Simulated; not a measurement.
# PtAu6Zn, PBE with spin-orbit coupling: a self-consistent calculation at fixed positions

Program: an electronic-structure code (development build), plane waves with its own PAW datasets. The cell is a known structure type with other elements put in, then strained and with its atoms displaced. It was generated, and needn't be a real material.

## Input

Lengths are in Å, energies in eV and positions fractional. Keys for the starting density, mixing and convergence are left out.

```yaml
crystal:
  lattice:
    - [2.841264, 4.839374, 0.168613]
    - [-2.914144, 4.881451, -0.092732]
    - [0.266046, -3.199749, 5.239217]
  atoms:
    - { symbol: Pt, position: [0.988241, 0.999789, 0.997457] }
    - { symbol: Au, position: [0.225997, 0.652548, 0.746885] }
    - { symbol: Au, position: [0.876518, 0.221333, 0.740062] }
    - { symbol: Au, position: [0.647353, 0.860857, 0.749097] }
    - { symbol: Au, position: [0.759535, 0.360239, 0.253906] }
    - { symbol: Au, position: [0.137583, 0.768586, 0.258349] }
    - { symbol: Au, position: [0.354211, 0.126528, 0.252888] }
    - { symbol: Zn, position: [0.492639, 0.507446, 0.512644] }
kpoints:
  mp_grid: { grid: [4, 4, 4], shift: [0.5, 0.5, 0.5] }
magnetization:
  noncollinear: true
  spin_orbit: true
scf:
  occupations: { method: fermi_dirac, width: 0.0145 }
hamiltonian:
  pseudopotentials: { kind: paw_fr }
  xc: pbe
basis:
  ecutwfc: 420
```

## Result

- Free energy: -94977.2990 eV per cell, -11872.1624 eV per atom (its zero depends on the PAW datasets)
- Energy extrapolated to zero smearing: -94977.2967 eV per cell
- Valence electrons: 144
- k-points at the start of the run: 32
- Spin: spinor wavefunctions, with every site's spin moment under 0.01 μB

Electrons near each atom are the smooth valence density's integral over a sphere (radii in Å: Pt 1.40, Au 1.40, Zn 1.40). The spheres may overlap, only waves up to 11 Å⁻¹ are summed, and the values aren't ionic charges.

| Atom | Electrons |
|---|---|
| Pt 1 | 19.87 |
| Au 2 | 18.73 |
| Au 3 | 18.19 |
| Au 4 | 18.46 |
| Au 5 | 18.55 |
| Au 6 | 18.19 |
| Au 7 | 18.22 |
| Zn 8 | 13.32 |

Long-wave Fourier components of the smooth valence density, as its integral over the cell times exp(-iG·r), in electrons:

| h k l | d, Å | Re | Im |
|---|---|---|---|
| 0 0 1 | 5.248 | 1.69 | 1.05 |
| 1 0 0 | 4.804 | 9.91 | -0.09 |
| 0 1 0 | 4.650 | 10.7 | 2.19 |
| 1 1 -1 | 4.622 | 8.97 | 0.66 |
| 0 1 -1 | 4.347 | 39.9 | -0.58 |
| 1 1 0 | 4.166 | 39.5 | -0.18 |
| 1 0 -1 | 4.011 | 37.1 | -0.31 |
| 1 0 1 | 3.208 | 6.02 | 2.75 |
| 1 1 -2 | 3.034 | 6.92 | 3.14 |
| 0 1 1 | 2.986 | 6.15 | 0.14 |
| 1 -1 0 | 2.868 | -10.3 | 0.75 |
| 1 2 -1 | 2.840 | -11.8 | -0.73 |
| 2 1 -1 | 2.802 | -11.6 | 0.67 |
| 0 1 -2 | 2.750 | -1.29 | -2.41 |

This state isn't known to be the ground state.
